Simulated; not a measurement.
# Rb7O2Au5, a composed functional: a self-consistent calculation at fixed positions

Program: an electronic-structure code (development build), plane waves with its own PAW datasets. The cell is a slab in vacuum. It was generated, and needn't be a real material.

## Input

Lengths are in Å, energies in eV and positions fractional. Keys for the starting density, mixing and convergence are left out.

```yaml
crystal:
  lattice:
    - [5.705124, 0.0, 0.0]
    - [0.07441, -9.310643, 0.0]
    - [0.0, 0.0, 23.22090321]
  atoms:
    - { symbol: Rb, position: [0.406969, 0.928266, 0.6339505] }
    - { symbol: O, position: [0.444516, 0.616676, 0.62440098] }
    - { symbol: O, position: [0.39435, 0.193, 0.62732514] }
    - { symbol: Au, position: [0.441883, 0.434727, 0.61989598] }
    - { symbol: Au, position: [0.934833, 0.421405, 0.48217506] }
    - { symbol: Au, position: [0.41909, 0.931383, 0.39616801] }
    - { symbol: Rb, position: [0.89098, 0.228006, 0.61633792] }
    - { symbol: Rb, position: [0.939528, 0.650465, 0.61987396] }
    - { symbol: Rb, position: [0.412701, 0.657823, 0.49750684] }
    - { symbol: Rb, position: [0.403151, 0.190733, 0.50390569] }
    - { symbol: Rb, position: [0.9547, 0.687776, 0.3735982] }
    - { symbol: Rb, position: [0.911721, 0.149153, 0.38231641] }
    - { symbol: Au, position: [0.419073, 0.44156, 0.3660495] }
    - { symbol: Au, position: [0.923374, 0.927131, 0.50369806] }
kpoints:
  mp_grid: { grid: [3, 2, 1], shift: [0.5, 0.0, 0.0] }
magnetization:
  spin_polarized: false
scf:
  occupations: { method: fermi_dirac, width: 0.0387 }
  lower_state_search: "off"
hamiltonian:
  pseudopotentials: { kind: paw }
  xc: { exchange: { slater: 0.37, b88: 0.63 }, correlation: pbe }
efield:
  axis: 3
  dipole_correction: true
basis:
  ecutwfc: 420
```

## Result

- Free energy: -88865.8401 eV per cell, -6347.5600 eV per atom (its zero depends on the PAW datasets)
- Energy extrapolated to zero smearing: -88865.8398 eV per cell
- Valence electrons: 170
- k-points at the start of the run: 4
- Spin: not polarised

Electrons near each atom are the smooth valence density's integral over a sphere (radii in Å: Rb 1.40, O 0.95, Au 1.40). The spheres may overlap, only waves up to 11 Å⁻¹ are summed, and the values aren't ionic charges.

| Atom | Electrons |
|---|---|
| Rb 1 | 7.50 |
| O 2 | 5.81 |
| O 3 | 5.49 |
| Au 4 | 18.47 |
| Au 5 | 17.74 |
| Au 6 | 17.74 |
| Rb 7 | 7.48 |
| Rb 8 | 7.46 |
| Rb 9 | 7.46 |
| Rb 10 | 7.46 |
| Rb 11 | 7.44 |
| Rb 12 | 7.44 |
| Au 13 | 17.72 |
| Au 14 | 17.72 |

Long-wave Fourier components of the smooth valence density, as its integral over the cell times exp(-iG·r), in electrons:

| h k l | d, Å | Re | Im |
|---|---|---|---|
| 0 0 1 | 23.221 | -137 | 0.58 |
| 0 0 2 | 11.611 | 58.3 | 0.51 |
| 0 1 0 | 9.311 | -15.4 | -6.37 |
| 0 1 1 | 8.642 | 13.8 | -1.65 |
| 0 1 -1 | 8.642 | 5.13 | 10.6 |
| 0 0 3 | 7.740 | 17.0 | -3.88 |
| 0 1 2 | 7.264 | -2.98 | 11.0 |
| 0 1 -2 | 7.264 | 10.6 | -11.1 |
| 0 1 3 | 5.952 | -8.29 | -16.2 |
| 0 1 -3 | 5.952 | -20.6 | 8.59 |
| 0 0 4 | 5.805 | -47.7 | 8.46 |
| 1 0 0 | 5.705 | -18.1 | -12.5 |
| 1 0 1 | 5.540 | 7.22 | 2.38 |
| 1 0 -1 | 5.540 | 7.92 | 11.1 |

This state isn't known to be the ground state.
